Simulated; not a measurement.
# SiH4, PBE: a self-consistent calculation at fixed positions

Program: an electronic-structure code (development build), plane waves with its own PAW datasets. The system is an isolated atom, molecule or cluster in a periodic box.

## Input

Lengths are in Å, energies in eV and positions fractional. Keys for the starting density, mixing and convergence are left out.

```yaml
crystal:
  lattice:
    - [12.617136, 0.0, 0.0]
    - [0.0, 12.741642, 0.0]
    - [0.0, 0.0, 12.584448]
  atoms:
    - { symbol: Si, position: [0.500491691, 0.511456319, 0.476063227] }
    - { symbol: H, position: [0.584842227, 0.588898952, 0.463796835] }
    - { symbol: H, position: [0.415157773, 0.53765986, 0.416236154] }
    - { symbol: H, position: [0.540756462, 0.411101048, 0.446210236] }
    - { symbol: H, position: [0.47000111, 0.502412872, 0.583763846] }
kpoints:
  mp_grid: { grid: [1, 1, 1], shift: [0.0, 0.0, 0.0] }
magnetization:
  spin_polarized: false
scf:
  occupations: { method: fixed }
  lower_state_search: "off"
hamiltonian:
  pseudopotentials: { kind: paw }
  xc: pbe
basis:
  ecutwfc: 420
```

## Result

- Free energy: -698.9272 eV per cell, -139.7854 eV per atom (its zero depends on the PAW datasets)
- Valence electrons: 8
- k-points at the start of the run: 1
- Spin: not polarised

Electrons near each atom are the smooth valence density's integral over a sphere (radii in Å: Si 1.40, H 0.66). The spheres may overlap, only waves up to 11 Å⁻¹ are summed, and the values aren't ionic charges.

| Atom | Electrons |
|---|---|
| Si 1 | 4.33 |
| H 2 | 0.74 |
| H 3 | 0.80 |
| H 4 | 0.76 |
| H 5 | 0.77 |

Long-wave Fourier components of the smooth valence density, as its integral over the cell times exp(-iG·r), in electrons:

| h k l | d, Å | Re | Im |
|---|---|---|---|
| 0 1 0 | 12.742 | -7.30 | 0.51 |
| 1 0 0 | 12.617 | -7.31 | 0.09 |
| 0 0 1 | 12.584 | -7.24 | -1.10 |
| 1 1 0 | 8.965 | 6.66 | -0.37 |
| 1 -1 0 | 8.965 | 6.69 | 0.41 |
| 0 1 1 | 8.954 | 6.68 | 0.48 |
| 0 1 -1 | 8.954 | 6.51 | -1.41 |
| 1 0 1 | 8.910 | 6.66 | 0.79 |
| 1 0 -1 | 8.910 | 6.57 | -1.10 |
| 1 1 1 | 7.302 | -6.08 | -0.45 |
| 1 1 -1 | 7.302 | -5.93 | 1.26 |
| 1 -1 1 | 7.302 | -6.03 | -1.08 |
| 1 -1 -1 | 7.302 | -6.10 | 0.45 |
| 0 2 0 | 6.371 | 5.51 | -0.88 |

This state isn't known to be the ground state.
